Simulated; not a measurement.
# Sn2Ni4Cu2, a composed functional: a self-consistent calculation at fixed positions

Program: an electronic-structure code (development build), plane waves with its own PAW datasets. The cell is strained, with displaced atoms. It was generated, and needn't be a real material.

## Input

Lengths are in Å, energies in eV and positions fractional. Keys for the starting density, mixing and convergence are left out.

```yaml
crystal:
  lattice:
    - [-3.042736, 6.064926, 3.026548]
    - [3.030438, -0.007837, 3.029924]
    - [3.023732, 3.023526, -0.001131]
  atoms:
    - { symbol: Sn, position: [0.271899, 0.775306, 0.483846] }
    - { symbol: Sn, position: [0.726776, 0.302834, 0.430501] }
    - { symbol: Ni, position: [0.12333, 0.332765, 0.392749] }
    - { symbol: Ni, position: [0.646666, 0.908746, 0.31807] }
    - { symbol: Ni, position: [0.40819, 0.243319, 0.689546] }
    - { symbol: Ni, position: [0.942037, 0.633075, 0.731935] }
    - { symbol: Cu, position: [0.013539, 0.997733, 0.940694] }
    - { symbol: Cu, position: [0.512168, 0.554444, 0.039622] }
kpoints:
  mp_grid: { grid: [3, 5, 5], shift: [0.5, 0.0, 0.5] }
magnetization:
  spin_polarized: false
scf:
  occupations: { method: fermi_dirac, width: 0.0193 }
  lower_state_search: "off"
hamiltonian:
  pseudopotentials: { kind: paw }
  xc:
    exchange: { pbe: { weight: 1.0, kappa: 1.105, mu: 0.2525 } }
    correlation: lda
basis:
  ecutwfc: 420
```

## Result

- Free energy: -49118.7795 eV per cell, -6139.8474 eV per atom (its zero depends on the PAW datasets)
- Energy extrapolated to zero smearing: -49118.7778 eV per cell
- Valence electrons: 138
- k-points at the start of the run: 38
- Spin: not polarised

Electrons near each atom are the smooth valence density's integral over a sphere (radii in Å: Sn 1.40, Ni 1.38, Cu 1.40). The spheres may overlap, only waves up to 11 Å⁻¹ are summed, and the values aren't ionic charges.

| Atom | Electrons |
|---|---|
| Sn 1 | 12.67 |
| Sn 2 | 12.86 |
| Ni 3 | 18.20 |
| Ni 4 | 18.09 |
| Ni 5 | 18.03 |
| Ni 6 | 17.85 |
| Cu 7 | 19.11 |
| Cu 8 | 18.74 |

Long-wave Fourier components of the smooth valence density, as the integral over the cell of the density times exp(-iG·r), in electrons:

| h k l | d, Å | Re | Im |
|---|---|---|---|
| 1 0 0 | 7.005 | -0.01 | -1.74 |
| 0 1 0 | 3.656 | -4.93 | -2.76 |
| 1 0 1 | 3.651 | 10.8 | 20.5 |
| 0 1 1 | 3.650 | 3.57 | 9.61 |
| 1 -1 0 | 3.505 | 17.8 | 0.64 |
| 2 0 0 | 3.502 | 26.3 | -10.8 |
| 0 0 1 | 3.495 | -12.6 | 2.70 |
| 1 1 1 | 3.493 | 14.8 | -9.19 |
| 1 -1 -1 | 3.030 | -6.54 | -10.4 |
| 2 0 1 | 3.030 | -1.11 | 30.5 |
| 1 1 0 | 3.030 | -2.34 | 7.54 |
| 2 -1 0 | 2.787 | -5.16 | -13.2 |
| 1 0 -1 | 2.779 | -8.77 | -6.92 |
| 2 1 1 | 2.777 | 8.74 | 16.8 |

This state isn't known to be the ground state. Spin polarisation was switched off, and a magnetic state may lie much lower.
